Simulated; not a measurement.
# FeClO4, a composed functional: a self-consistent calculation at fixed positions

Program: an electronic-structure code (development build), plane waves with its own PAW datasets. The cell is a known structure type with other elements put in, then strained and with its atoms displaced. It was generated, and needn't be a real material.

## Input

Lengths are in Å, energies in eV and positions fractional. Keys for the starting density, mixing and convergence are left out.

```yaml
crystal:
  lattice:
    - [-2.380392, 2.384799, 3.30858]
    - [2.440588, -2.365159, 3.338495]
    - [2.376116, 2.360882, -3.294093]
  atoms:
    - { symbol: Fe, position: [0.505847, 0.503412, 0.002779] }
    - { symbol: Cl, position: [0.996416, 0.977563, 0.015281] }
    - { symbol: O, position: [0.341951, 0.317925, 0.396296] }
    - { symbol: O, position: [0.700801, 0.052795, 0.014029] }
    - { symbol: O, position: [0.981452, 0.962174, 0.649026] }
    - { symbol: O, position: [0.041126, 0.711909, 0.004081] }
kpoints:
  mp_grid: { grid: [5, 5, 5], shift: [0.0, 0.5, 0.0] }
magnetization:
  spin_polarized: false
scf:
  occupations: { method: fermi_dirac }
  lower_state_search: "off"
hamiltonian:
  pseudopotentials: { kind: paw }
  xc:
    exchange: { pbe: { weight: 1.0, kappa: 0.604, mu: 0.1801 } }
    correlation: pbe
basis:
  ecutwfc: 420
```

## Result

- Free energy: -7771.7366 eV per cell, -1295.2894 eV per atom (its zero depends on the PAW datasets)
- Energy extrapolated to zero smearing: -7771.5284 eV per cell
- Valence electrons: 47
- k-points at the start of the run: 63
- Spin: not polarised

Electrons near each atom are the smooth valence density's integral over a sphere (radii in Å: Fe 1.40, Cl 1.28, O 0.95). The spheres may overlap, only waves up to 11 Å⁻¹ are summed, and the values aren't ionic charges.

| Atom | Electrons |
|---|---|
| Fe 1 | 14.96 |
| Cl 2 | 10.38 |
| O 3 | 5.64 |
| O 4 | 5.91 |
| O 5 | 5.63 |
| O 6 | 6.28 |

Long-wave Fourier components of the smooth valence density, as its integral over the cell times exp(-iG·r), in electrons:

| h k l | d, Å | Re | Im |
|---|---|---|---|
| 0 1 0 | 3.934 | -2.39 | 0.61 |
| 1 0 0 | 3.873 | -3.18 | 0.41 |
| 1 0 -1 | 3.866 | -3.60 | 1.50 |
| 0 1 -1 | 3.851 | -2.81 | 2.30 |
| 1 -1 0 | 3.384 | 19.9 | -2.21 |
| 0 0 1 | 3.377 | 18.4 | -0.12 |
| 1 1 -1 | 3.323 | 13.3 | 0.42 |
| 1 -1 -1 | 2.408 | 3.00 | -0.64 |
| 1 1 0 | 2.389 | 13.5 | 11.6 |
| 0 2 -1 | 2.381 | 11.4 | -10.4 |
| 1 -1 1 | 2.373 | 3.31 | 0.55 |
| 2 0 -1 | 2.361 | 10.1 | -11.2 |
| 1 1 -2 | 2.349 | 11.2 | 13.2 |
| 0 1 1 | 2.053 | -8.23 | 7.32 |

This state isn't known to be the ground state.
